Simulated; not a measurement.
# CdAg2O6, r2SCAN: a self-consistent calculation at fixed positions

Program: an electronic-structure code (development build), plane waves with its own PAW datasets. The cell is a known structure type with other elements put in, at an estimated volume, with no exact symmetry. It was generated, and needn't be a real material.

## Input

Lengths are in Å, energies in eV and positions fractional. Keys for the starting density, mixing and convergence are left out.

```yaml
crystal:
  lattice:
    - [4.91430138, 0.00625952, -0.01046478]
    - [-2.45172981, 4.2251709, -0.00296344]
    - [-0.01054945, -0.00954047, 4.98080547]
  atoms:
    - { symbol: Cd, position: [0.002051, 0.002962, 0.999905] }
    - { symbol: Ag, position: [0.328456, 0.663032, 0.486974] }
    - { symbol: Ag, position: [0.662101, 0.330303, 0.503812] }
    - { symbol: O, position: [0.623262, 0.001337, 0.291481] }
    - { symbol: O, position: [0.006686, 0.626682, 0.299202] }
    - { symbol: O, position: [0.37612, 0.378977, 0.298966] }
    - { symbol: O, position: [0.000527, 0.3783, 0.711417] }
    - { symbol: O, position: [0.373357, 0.001642, 0.713039] }
    - { symbol: O, position: [0.620936, 0.6175, 0.714539] }
kpoints:
  mp_grid: { grid: [4, 4, 4], shift: [0.5, 0.0, 0.0] }
magnetization:
  spin_polarized: false
scf:
  occupations: { method: cold, width: 0.011 }
  lower_state_search: "off"
hamiltonian:
  pseudopotentials: { kind: paw }
  xc: r2scan
basis:
  ecutwfc: 500
```

## Result

- Free energy: -26868.6618 eV per cell, -2985.4069 eV per atom (its zero depends on the PAW datasets)
- Energy extrapolated to zero smearing: -26868.6618 eV per cell
- Valence electrons: 94
- k-points at the start of the run: 32
- Spin: not polarised

Electrons near each atom are the smooth valence density's integral over a sphere (radii in Å: Cd 1.40, Ag 1.40, O 0.95). The spheres may overlap, only waves up to 11 Å⁻¹ are summed, and the values aren't ionic charges.

| Atom | Electrons |
|---|---|
| Cd 1 | 18.50 |
| Ag 2 | 20.21 |
| Ag 3 | 20.10 |
| O 4 | 5.78 |
| O 5 | 5.82 |
| O 6 | 5.83 |
| O 7 | 5.73 |
| O 8 | 5.73 |
| O 9 | 5.73 |

Long-wave Fourier components of the smooth valence density, as its integral over the cell times exp(-iG·r), in electrons:

| h k l | d, Å | Re | Im |
|---|---|---|---|
| 0 0 1 | 4.981 | -23.1 | -0.62 |
| 1 0 0 | 4.254 | -3.29 | -1.02 |
| 1 -1 0 | 4.244 | -3.33 | -0.15 |
| 0 1 0 | 4.228 | -3.52 | -0.67 |
| 1 0 -1 | 3.244 | 28.9 | 0.08 |
| 1 -1 -1 | 3.233 | 26.3 | -0.24 |
| 0 1 -1 | 3.229 | 26.8 | -0.03 |
| 1 -1 1 | 3.228 | 29.4 | 0.95 |
| 1 0 1 | 3.226 | 26.4 | 0.77 |
| 0 1 1 | 3.217 | 29.5 | 0.23 |
| 0 0 2 | 2.490 | 12.7 | 2.42 |
| 2 -1 0 | 2.457 | 21.4 | 0.79 |
| 1 1 0 | 2.448 | 22.0 | 0.93 |
| 1 -2 0 | 2.442 | 21.5 | -0.01 |

This state isn't known to be the ground state.
